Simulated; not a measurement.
# Mn2As2O8, r2SCAN: a self-consistent calculation at fixed positions

Program: an electronic-structure code (development build), plane waves with its own PAW datasets. The cell is a known structure type with other elements put in, at an estimated volume. It was generated, and needn't be a real material.

## Input

Lengths are in Å, energies in eV and positions fractional. Keys for the starting density, mixing and convergence are left out.

```yaml
crystal:
  lattice:
    - [0.0, 4.67198179, 0.0]
    - [4.67198179, 0.0, 0.0]
    - [2.33599139, 2.33599139, -5.38013729]
  atoms:
    - { symbol: Mn, position: [0.5, 0.5, 0.0] }
    - { symbol: Mn, position: [0.25, 0.75, 0.5] }
    - { symbol: As, position: [0.0, 0.0, 0.0] }
    - { symbol: As, position: [0.75, 0.25, 0.5] }
    - { symbol: O, position: [0.229, 0.293, 0.84] }
    - { symbol: O, position: [0.043, 0.181, 0.34] }
    - { symbol: O, position: [0.931, 0.867, 0.84] }
    - { symbol: O, position: [0.617, 0.479, 0.34] }
    - { symbol: O, position: [0.521, 0.957, 0.66] }
    - { symbol: O, position: [0.707, 0.069, 0.16] }
    - { symbol: O, position: [0.819, 0.383, 0.66] }
    - { symbol: O, position: [0.133, 0.771, 0.16] }
kpoints:
  mp_grid: { grid: [4, 4, 4], shift: [0.0, 0.0, 0.0] }
magnetization:
  spin_polarized: false
scf:
  occupations: { method: fermi_dirac }
  lower_state_search: "off"
hamiltonian:
  pseudopotentials: { kind: paw }
  xc: r2scan
basis:
  ecutwfc: 500
```

## Result

- Free energy: -22063.5994 eV per cell, -1838.6333 eV per atom (its zero depends on the PAW datasets)
- Energy extrapolated to zero smearing: -22063.5389 eV per cell
- Valence electrons: 108
- k-points at the start of the run: 14
- Spin: not polarised

Electrons near each atom are the smooth valence density's integral over a sphere (radii in Å: Mn 1.40, As 1.40, O 0.95). The spheres may overlap, only waves up to 11 Å⁻¹ are summed, and the values aren't ionic charges.

| Atom | Electrons |
|---|---|
| Mn 1 | 13.70 |
| Mn 2 | 13.70 |
| As 3 | 20.61 |
| As 4 | 20.61 |
| O 5 | 6.11 |
| O 6 | 6.11 |
| O 7 | 6.11 |
| O 8 | 6.11 |
| O 9 | 6.11 |
| O 10 | 6.11 |
| O 11 | 6.11 |
| O 12 | 6.11 |

Long-wave Fourier components of the smooth valence density, as its integral over the cell times exp(-iG·r), in electrons:

| h k l | d, Å | Re | Im |
|---|---|---|---|
| 0 1 0 | 4.285 | 5.48 | -5.48 |
| 0 1 1 | 4.285 | 5.48 | 5.48 |
| 1 0 0 | 4.285 | 5.48 | 5.48 |
| 1 0 1 | 4.285 | 5.48 | -5.48 |
| 0 1 2 | 2.845 | 3.23 | -3.23 |
| 0 1 -1 | 2.845 | 3.23 | 3.23 |
| 1 0 2 | 2.845 | 3.23 | 3.23 |
| 1 0 -1 | 2.845 | 3.23 | -3.23 |
| 1 1 0 | 2.815 | 40.8 | 0.00 |
| 1 1 2 | 2.815 | 40.8 | 0.00 |
| 1 -1 1 | 2.815 | 40.8 | 0.00 |
| 1 -1 -1 | 2.815 | 40.8 | 0.00 |
| 0 0 2 | 2.690 | 23.2 | 0.00 |
| 0 2 1 | 2.336 | 16.2 | 0.00 |

This state isn't known to be the ground state.
